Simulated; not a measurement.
# S2Au3Cs, a composed functional: a self-consistent calculation at fixed positions

Program: an electronic-structure code (development build), plane waves with its own PAW datasets. The cell is a known structure type with other elements put in, at an estimated volume, with no exact symmetry. It was generated, and needn't be a real material.

## Input

Lengths are in Å, energies in eV and positions fractional. Keys for the starting density, mixing and convergence are left out.

```yaml
crystal:
  lattice:
    - [6.46518889, 0.13129972, -0.09410195]
    - [-3.1188854, 5.46934212, 0.06406547]
    - [-0.07720239, 0.0161182, 5.31629538]
  atoms:
    - { symbol: S, position: [0.664552, 0.327268, 0.298532] }
    - { symbol: S, position: [0.318168, 0.642025, 0.712282] }
    - { symbol: Au, position: [0.493705, 0.99871, 0.0047] }
    - { symbol: Au, position: [0.995488, 0.49657, 0.011235] }
    - { symbol: Au, position: [0.528194, 0.495916, 0.006867] }
    - { symbol: Cs, position: [0.005352, 0.989432, 0.488169] }
kpoints:
  mp_grid: { grid: [3, 3, 4], shift: [0.5, 0.0, 0.0] }
magnetization:
  spin_polarized: false
scf:
  occupations: { method: fermi_dirac, width: 0.1049 }
  lower_state_search: "off"
hamiltonian:
  pseudopotentials: { kind: paw }
  xc:
    exchange: { pbe: { weight: 1.0, kappa: 0.543, mu: 0.2305 } }
    correlation: pbe
basis:
  ecutwfc: 420
```

## Result

- Free energy: -46935.2618 eV per cell, -7822.5436 eV per atom (its zero depends on the PAW datasets)
- Energy extrapolated to zero smearing: -46935.2618 eV per cell
- Valence electrons: 78
- k-points at the start of the run: 19
- Spin: not polarised

Electrons near each atom are the smooth valence density's integral over a sphere (radii in Å: S 1.32, Au 1.40, Cs 1.40). The spheres may overlap, only waves up to 11 Å⁻¹ are summed, and the values aren't ionic charges.

| Atom | Electrons |
|---|---|
| S 1 | 5.45 |
| S 2 | 5.25 |
| Au 3 | 17.76 |
| Au 4 | 17.77 |
| Au 5 | 17.89 |
| Cs 6 | 6.66 |

Long-wave Fourier components of the smooth valence density, as the integral over the cell of the density times exp(-iG·r), in electrons:

| h k l | d, Å | Re | Im |
|---|---|---|---|
| 1 0 0 | 5.680 | -14.3 | 2.24 |
| 0 1 0 | 5.531 | -15.3 | -0.71 |
| 1 -1 0 | 5.481 | -15.1 | -4.31 |
| 0 0 1 | 5.314 | 39.7 | -2.66 |
| 1 0 -1 | 3.924 | -23.8 | 2.34 |
| 1 -1 -1 | 3.871 | -11.5 | -3.46 |
| 0 1 1 | 3.846 | -23.0 | -0.30 |
| 1 0 1 | 3.839 | -11.1 | 2.31 |
| 0 1 -1 | 3.819 | -11.5 | -0.80 |
| 1 -1 1 | 3.763 | -23.4 | -2.05 |
| 1 1 0 | 3.260 | -3.46 | -2.12 |
| 2 -1 0 | 3.229 | -2.45 | 4.69 |
| 1 -2 0 | 3.147 | -3.23 | 0.99 |
| 2 0 0 | 2.840 | 32.6 | -2.80 |

This state isn't known to be the ground state.
